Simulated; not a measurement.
# Li3LaBi2, r2SCAN with spin-orbit coupling: a self-consistent calculation at fixed positions

Program: an electronic-structure code (development build), plane waves with its own PAW datasets. The cell is strained, with displaced atoms. It was generated, and needn't be a real material.

## Input

Lengths are in Å, energies in eV and positions fractional. Keys for the starting density, mixing and convergence are left out.

```yaml
crystal:
  lattice:
    - [4.752038, 0.005708, 0.048136]
    - [-2.371076, 4.009522, -0.007456]
    - [0.077237, 0.030779, 7.469771]
  atoms:
    - { symbol: Li, position: [0.346429, 0.683849, 0.638822] }
    - { symbol: Li, position: [0.584628, 0.308251, 0.367075] }
    - { symbol: Li, position: [0.963421, 0.024511, 0.496889] }
    - { symbol: La, position: [0.940546, 0.984407, 0.013429] }
    - { symbol: Bi, position: [0.35469, 0.765571, 0.247694] }
    - { symbol: Bi, position: [0.655247, 0.295859, 0.710289] }
kpoints:
  mp_grid: { grid: [5, 5, 3], shift: [0.0, 0.0, 0.5] }
magnetization:
  noncollinear: true
  spin_orbit: true
scf:
  occupations: { method: fermi_dirac }
hamiltonian:
  pseudopotentials: { kind: paw_fr }
  xc: r2scan
basis:
  ecutwfc: 500
```

## Result

- Free energy: -31624.9356 eV per cell, -5270.8226 eV per atom (its zero depends on the PAW datasets)
- Energy extrapolated to zero smearing: -31624.9279 eV per cell
- Valence electrons: 50
- k-points at the start of the run: 38
- Spin: spinor wavefunctions, with every site's spin moment under 0.01 μB

Electrons near each atom are the smooth valence density's integral over a sphere (radii in Å: Li 1.40, La 1.40, Bi 1.40). The spheres may overlap, only waves up to 11 Å⁻¹ are summed, and the values aren't ionic charges.

| Atom | Electrons |
|---|---|
| Li 1 | 2.81 |
| Li 2 | 3.00 |
| Li 3 | 2.56 |
| La 4 | 8.16 |
| Bi 5 | 13.18 |
| Bi 6 | 13.12 |

Long-wave Fourier components of the smooth valence density, as its integral over the cell times exp(-iG·r), in electrons:

| h k l | d, Å | Re | Im |
|---|---|---|---|
| 0 0 1 | 7.468 | -0.31 | -1.13 |
| 1 0 0 | 4.093 | -7.79 | 2.42 |
| 1 -1 0 | 4.084 | -9.35 | -0.41 |
| 0 1 0 | 4.012 | 4.41 | 0.59 |
| 0 0 2 | 3.734 | -11.6 | -5.81 |
| 1 0 1 | 3.622 | -7.01 | 0.37 |
| 1 -1 1 | 3.604 | 14.9 | 3.98 |
| 1 -1 -1 | 3.563 | -4.13 | 1.58 |
| 1 0 -1 | 3.556 | 18.7 | -0.90 |
| 0 1 1 | 3.547 | 20.1 | -0.83 |
| 0 1 -1 | 3.522 | -10.5 | 7.29 |
| 1 0 2 | 2.789 | 13.8 | 3.38 |
| 1 -1 2 | 2.775 | 16.0 | 5.01 |
| 0 1 2 | 2.745 | 6.50 | -0.69 |

This state isn't known to be the ground state.
